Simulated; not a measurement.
# Au2Ag2Te4, PBE: a self-consistent calculation at fixed positions

Program: an electronic-structure code (development build), plane waves with its own PAW datasets. The cell is strained, with displaced atoms. It was generated, and needn't be a real material.

## Input

Lengths are in Å, energies in eV and positions fractional. Keys for the starting density, mixing and convergence are left out.

```yaml
crystal:
  lattice:
    - [4.998239, -0.144652, -0.062693]
    - [-0.12475, 4.49023, 0.122627]
    - [-0.08593, 0.20623, 7.417093]
  atoms:
    - { symbol: Au, position: [0.979668, 0.992041, 0.007487] }
    - { symbol: Au, position: [0.008899, 0.961248, 0.496667] }
    - { symbol: Ag, position: [0.522391, 0.479712, 0.020824] }
    - { symbol: Ag, position: [0.442108, 0.469995, 0.505914] }
    - { symbol: Te, position: [0.60515, 0.034309, 0.271415] }
    - { symbol: Te, position: [0.414301, 0.049595, 0.730529] }
    - { symbol: Te, position: [0.139673, 0.455318, 0.274554] }
    - { symbol: Te, position: [0.92223, 0.514074, 0.767234] }
kpoints:
  mp_grid: { grid: [4, 4, 3], shift: [0.0, 0.5, 0.5] }
magnetization:
  spin_polarized: false
scf:
  occupations: { method: fermi_dirac, width: 0.0476 }
  lower_state_search: "off"
hamiltonian:
  pseudopotentials: { kind: paw }
  xc: pbe
basis:
  ecutwfc: 420
```

## Result

- Free energy: -69394.5122 eV per cell, -8674.3140 eV per atom (its zero depends on the PAW datasets)
- Energy extrapolated to zero smearing: -69394.4959 eV per cell
- Valence electrons: 140
- k-points at the start of the run: 24
- Spin: not polarised

Electrons near each atom are the smooth valence density's integral over a sphere (radii in Å: Au 1.40, Ag 1.40, Te 1.40). The spheres may overlap, only waves up to 11 Å⁻¹ are summed, and the values aren't ionic charges.

| Atom | Electrons |
|---|---|
| Au 1 | 17.84 |
| Au 2 | 18.03 |
| Ag 3 | 18.13 |
| Ag 4 | 18.55 |
| Te 5 | 14.21 |
| Te 6 | 14.23 |
| Te 7 | 14.39 |
| Te 8 | 14.12 |

Long-wave Fourier components of the smooth valence density, as its integral over the cell times exp(-iG·r), in electrons:

| h k l | d, Å | Re | Im |
|---|---|---|---|
| 0 0 1 | 7.407 | -4.45 | -2.70 |
| 1 0 0 | 4.991 | -1.35 | -4.90 |
| 0 1 0 | 4.480 | -1.38 | -9.17 |
| 1 0 -1 | 4.182 | 2.36 | 9.43 |
| 1 0 1 | 4.098 | 0.85 | 14.3 |
| 0 1 1 | 3.929 | -5.10 | -0.72 |
| 0 1 -1 | 3.745 | 1.05 | -0.16 |
| 0 0 2 | 3.704 | 13.0 | 0.45 |
| 1 -1 0 | 3.430 | 23.0 | -3.56 |
| 1 1 0 | 3.245 | 15.6 | 18.5 |
| 1 -1 -1 | 3.182 | -23.3 | 1.13 |
| 1 -1 1 | 3.048 | 26.1 | -6.55 |
| 1 0 -2 | 3.006 | 1.76 | -7.31 |
| 1 1 1 | 3.000 | 21.9 | -15.0 |

This state isn't known to be the ground state.
